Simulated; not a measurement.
# P4K4Pd2, PBE: a self-consistent calculation at fixed positions

Program: an electronic-structure code (development build), plane waves with its own PAW datasets. The cell matches entry 7221367 of the Crystallography Open Database, at 1.030 times its volume per atom.

## Input

Lengths are in Å, energies in eV and positions fractional. Keys for the starting density, mixing and convergence are left out.

```yaml
crystal:
  lattice:
    - [6.41823, 0.0, 0.0]
    - [3.209115, -7.01814, 0.0]
    - [0.0, 0.0, -5.958703]
  atoms:
    - { symbol: P, position: [0.2822, 0.7764, 0.75] }
    - { symbol: P, position: [0.7178, 0.2236, 0.25] }
    - { symbol: P, position: [0.0586, 0.2236, 0.25] }
    - { symbol: P, position: [0.9414, 0.7764, 0.75] }
    - { symbol: K, position: [0.4194, 0.1612, 0.75] }
    - { symbol: K, position: [0.5806, 0.8388, 0.25] }
    - { symbol: Pd, position: [0.0, 0.0, 0.0] }
    - { symbol: Pd, position: [0.0, 0.0, 0.5] }
    - { symbol: K, position: [0.7118, 0.5764, 0.75] }
    - { symbol: K, position: [0.2882, 0.4236, 0.25] }
kpoints:
  mp_grid: { grid: [3, 3, 3], shift: [0.0, 0.0, 0.5] }
magnetization:
  spin_polarized: false
scf:
  occupations: { method: fermi_dirac }
  lower_state_search: "off"
hamiltonian:
  pseudopotentials: { kind: paw }
  xc: pbe
basis:
  ecutwfc: 420
```

## Result

- Free energy: -23121.6118 eV per cell, -2312.1612 eV per atom (its zero depends on the PAW datasets)
- Energy extrapolated to zero smearing: -23121.6072 eV per cell
- Valence electrons: 92
- k-points at the start of the run: 8
- Spin: not polarised

Electrons near each atom are the smooth valence density's integral over a sphere (radii in Å: P 1.39, K 1.40, Pd 1.40). The spheres may overlap, only waves up to 11 Å⁻¹ are summed, and the values aren't ionic charges.

| Atom | Electrons |
|---|---|
| P 1 | 4.75 |
| P 2 | 4.75 |
| P 3 | 4.75 |
| P 4 | 4.75 |
| K 5 | 7.83 |
| K 6 | 7.83 |
| Pd 7 | 17.45 |
| Pd 8 | 17.45 |
| K 9 | 8.05 |
| K 10 | 8.05 |

Long-wave Fourier components of the smooth valence density, as its integral over the cell times exp(-iG·r), in electrons:

| h k l | d, Å | Re | Im |
|---|---|---|---|
| 0 1 0 | 7.018 | 30.4 | 0.00 |
| 1 0 0 | 5.837 | 21.3 | 0.00 |
| 1 1 0 | 5.837 | 21.3 | 0.00 |
| 0 1 1 | 4.542 | -7.84 | 0.00 |
| 0 1 -1 | 4.542 | 7.84 | 0.00 |
| 1 0 1 | 4.170 | -2.62 | 0.00 |
| 1 0 -1 | 4.170 | 2.62 | 0.00 |
| 1 1 1 | 4.170 | 2.62 | 0.00 |
| 1 1 -1 | 4.170 | -2.62 | 0.00 |
| 1 2 0 | 3.781 | 31.6 | 0.00 |
| 1 -1 0 | 3.781 | 31.6 | 0.00 |
| 0 2 0 | 3.509 | 18.4 | 0.00 |
| 2 1 0 | 3.209 | 40.6 | 0.00 |
| 1 2 1 | 3.192 | -21.7 | 0.00 |

This state isn't known to be the ground state.
